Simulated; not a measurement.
# F6TiRb2K, PBEsol: a self-consistent calculation at fixed positions

Program: an electronic-structure code (development build), plane waves with its own PAW datasets. The cell is strained, with displaced atoms. It was generated, and needn't be a real material.

## Input

Lengths are in Å, energies in eV and positions fractional. Keys for the starting density, mixing and convergence are left out.

```yaml
crystal:
  lattice:
    - [-0.037513, 4.369612, 4.225666]
    - [4.258296, 0.000869, 4.187285]
    - [4.409285, 4.482219, -0.15012]
  atoms:
    - { symbol: F, position: [0.79333, 0.214685, 0.216797] }
    - { symbol: F, position: [0.222497, 0.764288, 0.221361] }
    - { symbol: F, position: [0.230002, 0.771136, 0.780085] }
    - { symbol: F, position: [0.805004, 0.227134, 0.768499] }
    - { symbol: F, position: [0.232065, 0.205776, 0.775447] }
    - { symbol: F, position: [0.773888, 0.788765, 0.221115] }
    - { symbol: Ti, position: [0.004033, 0.011809, 0.987494] }
    - { symbol: Rb, position: [0.249328, 0.259595, 0.235826] }
    - { symbol: Rb, position: [0.759574, 0.753836, 0.740688] }
    - { symbol: K, position: [0.505845, 0.499279, 0.506735] }
kpoints:
  mp_grid: { grid: [4, 4, 4], shift: [0.0, 0.0, 0.5] }
magnetization:
  spin_polarized: false
scf:
  occupations: { method: fermi_dirac }
  lower_state_search: "off"
hamiltonian:
  pseudopotentials: { kind: paw }
  xc: pbesol
basis:
  ecutwfc: 420
```

## Result

- Free energy: -15239.6970 eV per cell, -1523.9697 eV per atom (its zero depends on the PAW datasets)
- Energy extrapolated to zero smearing: -15239.5677 eV per cell
- Valence electrons: 81
- k-points at the start of the run: 32
- Spin: not polarised

Electrons near each atom are the smooth valence density's integral over a sphere (radii in Å: F 0.96, Ti 1.40, Rb 1.40, K 1.40). The spheres may overlap, only waves up to 11 Å⁻¹ are summed, and the values aren't ionic charges.

| Atom | Electrons |
|---|---|
| F 1 | 6.74 |
| F 2 | 6.71 |
| F 3 | 6.73 |
| F 4 | 6.75 |
| F 5 | 6.77 |
| F 6 | 6.73 |
| Ti 7 | 12.40 |
| Rb 8 | 7.45 |
| Rb 9 | 7.45 |
| K 10 | 7.99 |

Long-wave Fourier components of the smooth valence density, as the integral over the cell of the density times exp(-iG·r), in electrons:

| h k l | d, Å | Re | Im |
|---|---|---|---|
| 0 0 1 | 5.185 | 9.50 | 1.11 |
| 1 0 0 | 5.012 | 10.6 | -0.53 |
| 0 1 0 | 4.950 | 9.43 | -0.44 |
| 1 1 1 | 4.949 | 11.1 | 0.20 |
| 1 0 1 | 4.423 | 17.4 | -0.87 |
| 0 1 1 | 4.348 | 17.2 | -0.12 |
| 1 1 0 | 4.277 | 17.2 | -1.35 |
| 1 1 2 | 3.140 | 12.0 | 0.78 |
| 1 0 -1 | 3.117 | 11.4 | -1.78 |
| 0 1 -1 | 3.114 | 11.4 | -1.51 |
| 1 -1 0 | 3.063 | 11.5 | 2.27 |
| 2 1 1 | 3.038 | 12.1 | -0.96 |
| 1 2 1 | 2.986 | 11.3 | -1.88 |
| 1 0 2 | 2.704 | 0.36 | 1.43 |

This state isn't known to be the ground state.
